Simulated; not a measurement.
# F4V2AgO2Fe, a composed functional: a self-consistent calculation at fixed positions

Program: an electronic-structure code (development build), plane waves with its own PAW datasets. The cell is a stack of two films. It was generated, and needn't be a real material.

## Input

Lengths are in Å, energies in eV and positions fractional. Keys for the starting density, mixing and convergence are left out.

```yaml
crystal:
  lattice:
    - [6.732653, -0.095262, -0.014993]
    - [0.409378, -3.131892, 0.002175]
    - [-0.015305, -0.00652, 6.865489]
  atoms:
    - { symbol: F, position: [0.829834, 0.77895, 0.447686] }
    - { symbol: F, position: [0.520328, 0.286536, 0.206129] }
    - { symbol: F, position: [0.241338, 0.794024, 0.433438] }
    - { symbol: F, position: [0.020723, 0.295412, 0.110732] }
    - { symbol: V, position: [0.515197, 0.811808, 0.417217] }
    - { symbol: V, position: [0.041984, 0.282858, 0.408357] }
    - { symbol: Ag, position: [0.182255, 0.378348, 0.857225] }
    - { symbol: O, position: [0.525617, 0.20998, 0.89285] }
    - { symbol: O, position: [0.869171, 0.470748, 0.794868] }
    - { symbol: Fe, position: [0.720864, 0.076774, 0.640079] }
kpoints:
  mp_grid: { grid: [3, 6, 3], shift: [0.5, 0.5, 0.0] }
magnetization:
  spin_polarized: false
scf:
  occupations: { method: fermi_dirac }
  lower_state_search: "off"
hamiltonian:
  pseudopotentials: { kind: paw }
  xc: { exchange: rpbe, correlation: lyp }
basis:
  ecutwfc: 420
```

## Result

- Free energy: -22294.6824 eV per cell, -2229.4682 eV per atom (its zero depends on the PAW datasets)
- Energy extrapolated to zero smearing: -22294.4663 eV per cell
- Valence electrons: 101
- k-points at the start of the run: 27
- Spin: not polarised

Electrons near each atom are the smooth valence density's integral over a sphere (radii in Å: F 0.96, V 1.40, Ag 1.40, O 0.95, Fe 1.40). The spheres may overlap, only waves up to 11 Å⁻¹ are summed, and the values aren't ionic charges.

| Atom | Electrons |
|---|---|
| F 1 | 6.87 |
| F 2 | 6.64 |
| F 3 | 6.81 |
| F 4 | 6.67 |
| V 5 | 12.35 |
| V 6 | 12.24 |
| Ag 7 | 17.99 |
| O 8 | 5.31 |
| O 9 | 5.47 |
| Fe 10 | 16.29 |

Long-wave Fourier components of the smooth valence density, as its integral over the cell times exp(-iG·r), in electrons:

| h k l | d, Å | Re | Im |
|---|---|---|---|
| 0 0 1 | 6.865 | -17.5 | 6.45 |
| 1 0 0 | 6.663 | 5.77 | 1.22 |
| 1 0 -1 | 4.793 | 8.02 | -18.2 |
| 1 0 1 | 4.770 | -1.74 | -10.3 |
| 0 0 2 | 3.433 | 4.53 | 23.5 |
| 2 0 0 | 3.332 | 2.84 | -16.3 |
| 0 1 0 | 3.126 | -1.27 | -20.2 |
| 1 0 -2 | 3.057 | -19.7 | -6.93 |
| 1 0 2 | 3.046 | 24.6 | 1.07 |
| 2 0 -1 | 3.003 | 1.52 | 22.3 |
| 1 1 0 | 3.000 | -17.9 | 3.83 |
| 2 0 1 | 2.992 | 7.88 | -28.9 |
| 0 1 1 | 2.847 | -8.30 | -21.9 |
| 0 1 -1 | 2.843 | -25.5 | -17.7 |

This state isn't known to be the ground state.
